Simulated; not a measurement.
# Rb3Cl6Sc, a composed functional: a self-consistent calculation at fixed positions

Program: an electronic-structure code (development build), plane waves with its own PAW datasets. The cell is a known structure type with other elements put in, at an estimated volume, with no exact symmetry. It was generated, and needn't be a real material.

## Input

Lengths are in Å, energies in eV and positions fractional. Keys for the starting density, mixing and convergence are left out.

```yaml
crystal:
  lattice:
    - [0.10550556, 5.45671129, 5.32761516]
    - [5.38472098, 0.13541073, 5.29770898]
    - [5.43784371, 5.47992885, 0.082288]
  atoms:
    - { symbol: Rb, position: [0.232111, 0.253005, 0.269532] }
    - { symbol: Rb, position: [0.741239, 0.746121, 0.753123] }
    - { symbol: Rb, position: [0.492261, 0.487488, 0.516321] }
    - { symbol: Cl, position: [0.220852, 0.777198, 0.774562] }
    - { symbol: Cl, position: [0.775059, 0.21664, 0.756538] }
    - { symbol: Cl, position: [0.76801, 0.215944, 0.23413] }
    - { symbol: Cl, position: [0.215208, 0.776671, 0.231489] }
    - { symbol: Cl, position: [0.757063, 0.781621, 0.242744] }
    - { symbol: Cl, position: [0.2454, 0.204659, 0.774386] }
    - { symbol: Sc, position: [0.973803, 0.992248, 0.017849] }
kpoints:
  mp_grid: { grid: [3, 3, 3], shift: [0.5, 0.5, 0.5] }
magnetization:
  spin_polarized: false
scf:
  occupations: { method: fermi_dirac, width: 0.0905 }
  lower_state_search: "off"
hamiltonian:
  pseudopotentials: { kind: paw }
  xc:
    exchange: { pbe: { weight: 1.0, kappa: 1.117, mu: 0.1687 } }
    correlation: lyp
basis:
  ecutwfc: 420
```

## Result

- Free energy: -18288.3821 eV per cell, -1828.8382 eV per atom (its zero depends on the PAW datasets)
- Energy extrapolated to zero smearing: -18288.3821 eV per cell
- Valence electrons: 80
- k-points at the start of the run: 14
- Spin: not polarised

Electrons near each atom are the smooth valence density's integral over a sphere (radii in Å: Rb 1.40, Cl 1.28, Sc 1.40). The spheres may overlap, only waves up to 11 Å⁻¹ are summed, and the values aren't ionic charges.

| Atom | Electrons |
|---|---|
| Rb 1 | 7.41 |
| Rb 2 | 7.41 |
| Rb 3 | 7.57 |
| Cl 4 | 6.26 |
| Cl 5 | 6.26 |
| Cl 6 | 6.28 |
| Cl 7 | 6.26 |
| Cl 8 | 6.32 |
| Cl 9 | 6.26 |
| Sc 10 | 9.81 |

Long-wave Fourier components of the smooth valence density, as its integral over the cell times exp(-iG·r), in electrons:

| h k l | d, Å | Re | Im |
|---|---|---|---|
| 1 1 1 | 6.293 | 7.79 | 0.81 |
| 0 0 1 | 6.164 | 4.92 | -0.22 |
| 1 0 0 | 6.131 | 6.77 | 1.20 |
| 0 1 0 | 6.086 | 9.16 | 0.08 |
| 1 0 1 | 5.398 | 14.1 | -1.46 |
| 0 1 1 | 5.357 | 14.1 | 0.82 |
| 1 1 0 | 5.271 | 13.8 | 2.41 |
| 1 1 2 | 3.859 | 14.7 | -2.99 |
| 2 1 1 | 3.811 | 14.4 | 3.17 |
| 1 2 1 | 3.775 | 15.2 | 2.21 |
| 1 -1 0 | 3.748 | 14.8 | 0.89 |
| 1 0 -1 | 3.739 | 13.8 | 3.41 |
| 0 1 -1 | 3.732 | 14.6 | 2.67 |
| 2 1 2 | 3.294 | 0.77 | 0.68 |

This state isn't known to be the ground state.
